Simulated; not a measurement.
# Ir4Dy4Ge4, PBE: a self-consistent calculation at fixed positions

Program: an electronic-structure code (development build), plane waves with its own PAW datasets. The cell is a known structure type with other elements put in, then strained and with its atoms displaced. It was generated, and needn't be a real material.

## Input

Lengths are in Å, energies in eV and positions fractional. Keys for the starting density, mixing and convergence are left out.

```yaml
crystal:
  lattice:
    - [6.656021, -0.128417, -0.03004]
    - [-0.078988, 4.135672, 0.050898]
    - [-0.03278, 0.090295, 7.333729]
  atoms:
    - { symbol: Ir, position: [0.15855, 0.230622, 0.088664] }
    - { symbol: Ir, position: [0.341548, 0.750876, 0.528642] }
    - { symbol: Ir, position: [0.677699, 0.261857, 0.426212] }
    - { symbol: Ir, position: [0.850272, 0.720064, 0.945127] }
    - { symbol: Dy, position: [0.001799, 0.300223, 0.683852] }
    - { symbol: Dy, position: [0.48794, 0.809925, 0.187823] }
    - { symbol: Dy, position: [0.525255, 0.21647, 0.820737] }
    - { symbol: Dy, position: [0.011736, 0.723154, 0.29495] }
    - { symbol: Ge, position: [0.256725, 0.260205, 0.360955] }
    - { symbol: Ge, position: [0.228635, 0.6689, 0.875598] }
    - { symbol: Ge, position: [0.787934, 0.28135, 0.148021] }
    - { symbol: Ge, position: [0.743454, 0.740461, 0.633292] }
kpoints:
  mp_grid: { grid: [3, 4, 3], shift: [0.5, 0.0, 0.0] }
magnetization:
  spin_polarized: false
scf:
  occupations: { method: gaussian, width: 0.0325 }
  lower_state_search: "off"
hamiltonian:
  pseudopotentials: { kind: paw }
  xc: pbe
basis:
  ecutwfc: 420
```

## Result

- Free energy: -107330.6416 eV per cell, -8944.2201 eV per atom (its zero depends on the PAW datasets)
- Energy extrapolated to zero smearing: -107330.5978 eV per cell
- Valence electrons: 204
- k-points at the start of the run: 19
- Spin: not polarised

Electrons near each atom are the smooth valence density's integral over a sphere (radii in Å: Ir 1.40, Dy 1.40, Ge 1.40). The spheres may overlap, only waves up to 11 Å⁻¹ are summed, and the values aren't ionic charges.

| Atom | Electrons |
|---|---|
| Ir 1 | 16.55 |
| Ir 2 | 16.14 |
| Ir 3 | 16.29 |
| Ir 4 | 16.25 |
| Dy 5 | 18.28 |
| Dy 6 | 18.24 |
| Dy 7 | 18.06 |
| Dy 8 | 18.46 |
| Ge 9 | 14.06 |
| Ge 10 | 13.42 |
| Ge 11 | 13.96 |
| Ge 12 | 13.48 |

Long-wave Fourier components of the smooth valence density, as its integral over the cell times exp(-iG·r), in electrons:

| h k l | d, Å | Re | Im |
|---|---|---|---|
| 0 0 1 | 7.332 | 0.90 | -9.93 |
| 1 0 0 | 6.652 | 6.20 | 0.14 |
| 1 0 -1 | 4.947 | 13.0 | 1.41 |
| 1 0 1 | 4.906 | -1.36 | -0.93 |
| 0 1 0 | 4.133 | -9.39 | -1.42 |
| 0 0 2 | 3.666 | -14.9 | 0.68 |
| 0 1 1 | 3.638 | 4.07 | -6.47 |
| 1 -1 0 | 3.572 | -19.8 | 0.66 |
| 0 1 -1 | 3.563 | -0.98 | 7.50 |
| 1 1 0 | 3.452 | -12.6 | -1.25 |
| 2 0 0 | 3.326 | -5.22 | -0.69 |
| 1 -1 -1 | 3.244 | 6.64 | -5.30 |
| 1 0 -2 | 3.222 | -16.9 | 5.74 |
| 1 0 2 | 3.200 | 9.08 | -9.19 |

This state isn't known to be the ground state.
